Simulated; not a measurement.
# Hg2Er2, PBE +U: a self-consistent calculation at fixed positions

Program: an electronic-structure code (development build), plane waves with its own PAW datasets. The cell is strained, with displaced atoms. It was generated, and needn't be a real material.

## Input

Lengths are in Å, energies in eV and positions fractional. Keys for the starting density, mixing and convergence are left out.

```yaml
crystal:
  lattice:
    - [7.29684, -0.033892, 0.02045]
    - [-0.016946, 3.566875, -0.025356]
    - [0.010225, -0.025356, 3.942439]
  atoms:
    - { symbol: Hg, position: [0.238043, 0.52302, 0.462025] }
    - { symbol: Hg, position: [0.738765, 0.580478, 0.594857] }
    - { symbol: Er, position: [0.00166, 0.991876, 0.038924] }
    - { symbol: Er, position: [0.487554, 0.10383, 0.971506] }
kpoints:
  mp_grid: { grid: [3, 5, 5], shift: [0.0, 0.0, 0.0] }
magnetization:
  spin_polarized: false
scf:
  occupations: { method: tetrahedron }
hamiltonian:
  pseudopotentials: { kind: paw }
  xc: pbe
  hubbard:
    projectors: all-electron-ortho-atomic
    sites: [{ species: Er, l: f, u_eff: 4.63 }]
basis:
  ecutwfc: 420
```

## Result

- Free energy: -51797.7702 eV per cell, -12949.4425 eV per atom (its zero depends on the PAW datasets)
- Valence electrons: 84
- k-points at the start of the run: 38
- Spin: not polarised

Electrons near each atom are the smooth valence density's integral over a sphere (radii in Å: Hg 1.40, Er 1.40). The spheres may overlap, only waves up to 11 Å⁻¹ are summed, and the values aren't ionic charges.

| Atom | Electrons |
|---|---|
| Hg 1 | 18.70 |
| Hg 2 | 18.68 |
| Er 3 | 20.08 |
| Er 4 | 20.09 |

Eigenvalues of the Hubbard occupation matrices (for one spin):

- Er 3 4f: 0.00 0.99 0.99 0.99 0.99 0.99 0.99
- Er 4 4f: 0.00 0.99 0.99 0.99 0.99 0.99 0.99

Long-wave Fourier components of the smooth valence density, as the integral over the cell of the density times exp(-iG·r), in electrons:

| h k l | d, Å | Re | Im |
|---|---|---|---|
| 1 0 0 | 7.296 | 0.14 | -1.78 |
| 0 0 1 | 3.942 | 5.97 | 3.82 |
| 2 0 0 | 3.648 | 3.90 | -2.00 |
| 0 1 0 | 3.567 | 2.41 | -0.03 |
| 1 0 1 | 3.476 | -11.4 | -6.86 |
| 1 0 -1 | 3.461 | 10.6 | 8.10 |
| 1 -1 0 | 3.216 | 8.20 | -9.29 |
| 1 1 0 | 3.192 | -2.22 | 10.0 |
| 2 0 1 | 2.685 | 46.4 | 0.24 |
| 2 0 -1 | 2.671 | 46.1 | 9.23 |
| 0 1 -1 | 2.663 | 43.4 | -9.19 |
| 0 1 1 | 2.627 | 40.8 | -17.4 |
| 2 -1 0 | 2.562 | 40.9 | 18.1 |
| 2 1 0 | 2.538 | 45.0 | -9.51 |

This state isn't known to be the ground state. Spin polarisation was switched off, and a magnetic state may lie much lower.
